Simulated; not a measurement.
# In8N8, a composed functional: a self-consistent calculation at fixed positions

Program: an electronic-structure code (development build), plane waves with its own PAW datasets. The cell is a slab in vacuum. It was generated, and needn't be a real material.

## Input

Lengths are in Å, energies in eV and positions fractional. Keys for the starting density, mixing and convergence are left out.

```yaml
crystal:
  lattice:
    - [3.230418, 0.0, 0.0]
    - [1.664245, 2.856911, 0.0]
    - [0.0, 0.0, 36.6957753]
  atoms:
    - { symbol: In, position: [0.585679, 0.575435, 0.23163429] }
    - { symbol: In, position: [0.881949, 0.928674, 0.30182989] }
    - { symbol: In, position: [0.220202, 0.282078, 0.37561504] }
    - { symbol: In, position: [0.517502, 0.653667, 0.44689406] }
    - { symbol: In, position: [0.863402, 0.986045, 0.51940562] }
    - { symbol: In, position: [0.177204, 0.35357, 0.58959885] }
    - { symbol: In, position: [0.48691, 0.668032, 0.65984574] }
    - { symbol: In, position: [0.78924, 0.071433, 0.7327187] }
    - { symbol: "N", position: [0.224801, 0.27693, 0.26937159] }
    - { symbol: "N", position: [0.566124, 0.621319, 0.33586321] }
    - { symbol: "N", position: [0.901504, 0.967581, 0.41085961] }
    - { symbol: "N", position: [0.203293, 0.308917, 0.48428099] }
    - { symbol: "N", position: [0.497488, 0.668938, 0.55400551] }
    - { symbol: "N", position: [0.860542, 0.011659, 0.62509987] }
    - { symbol: "N", position: [0.155633, 0.36913, 0.6951487] }
    - { symbol: "N", position: [0.493137, 0.697424, 0.76836571] }
kpoints:
  mp_grid: { grid: [6, 6, 1], shift: [0.5, 0.5, 0.0] }
magnetization:
  spin_polarized: false
scf:
  occupations: { method: fermi_dirac }
  lower_state_search: "off"
hamiltonian:
  pseudopotentials: { kind: paw }
  xc: { exchange: { slater: 0.34, pbe: 0.66 }, correlation: pbe }
efield:
  axis: 3
  dipole_correction: true
basis:
  ecutwfc: 420
```

## Result

- Free energy: -47267.6141 eV per cell, -2954.2259 eV per atom (its zero depends on the PAW datasets)
- Energy extrapolated to zero smearing: -47267.5145 eV per cell
- Valence electrons: 144
- k-points at the start of the run: 18
- Spin: not polarised

Electrons near each atom are the smooth valence density's integral over a sphere (radii in Å: In 1.40, N 1.02). The spheres may overlap, only waves up to 11 Å⁻¹ are summed, and the values aren't ionic charges.

| Atom | Electrons |
|---|---|
| In 1 | 11.49 |
| In 2 | 11.82 |
| In 3 | 11.61 |
| In 4 | 11.65 |
| In 5 | 11.73 |
| In 6 | 11.70 |
| In 7 | 11.74 |
| In 8 | 11.62 |
| N 9 | 4.86 |
| N 10 | 4.81 |
| N 11 | 4.85 |
| N 12 | 4.83 |
| N 13 | 4.87 |
| N 14 | 4.87 |
| N 15 | 4.81 |
| N 16 | 4.40 |

Long-wave Fourier components of the smooth valence density, as its integral over the cell times exp(-iG·r), in electrons:

| h k l | d, Å | Re | Im |
|---|---|---|---|
| 0 0 1 | 36.696 | -77.8 | -3.74 |
| 0 0 2 | 18.348 | -17.4 | -2.47 |
| 0 0 3 | 12.232 | 20.1 | 4.51 |
| 0 0 4 | 9.174 | 15.5 | 2.16 |
| 0 0 5 | 7.339 | -6.41 | -2.23 |
| 0 0 6 | 6.116 | -12.6 | -2.93 |
| 0 0 7 | 5.242 | 0.62 | 0.29 |
| 0 0 8 | 4.587 | 8.29 | 2.14 |
| 0 0 9 | 4.077 | 2.92 | 4.42 |
| 0 0 10 | 3.670 | -4.52 | -4.46 |
| 0 0 11 | 3.336 | -4.49 | -6.89 |
| 0 0 12 | 3.058 | 1.01 | 4.71 |
| 0 1 0 | 2.857 | -2.18 | 3.16 |
| 0 1 1 | 2.848 | 0.69 | 4.53 |

This state isn't known to be the ground state.
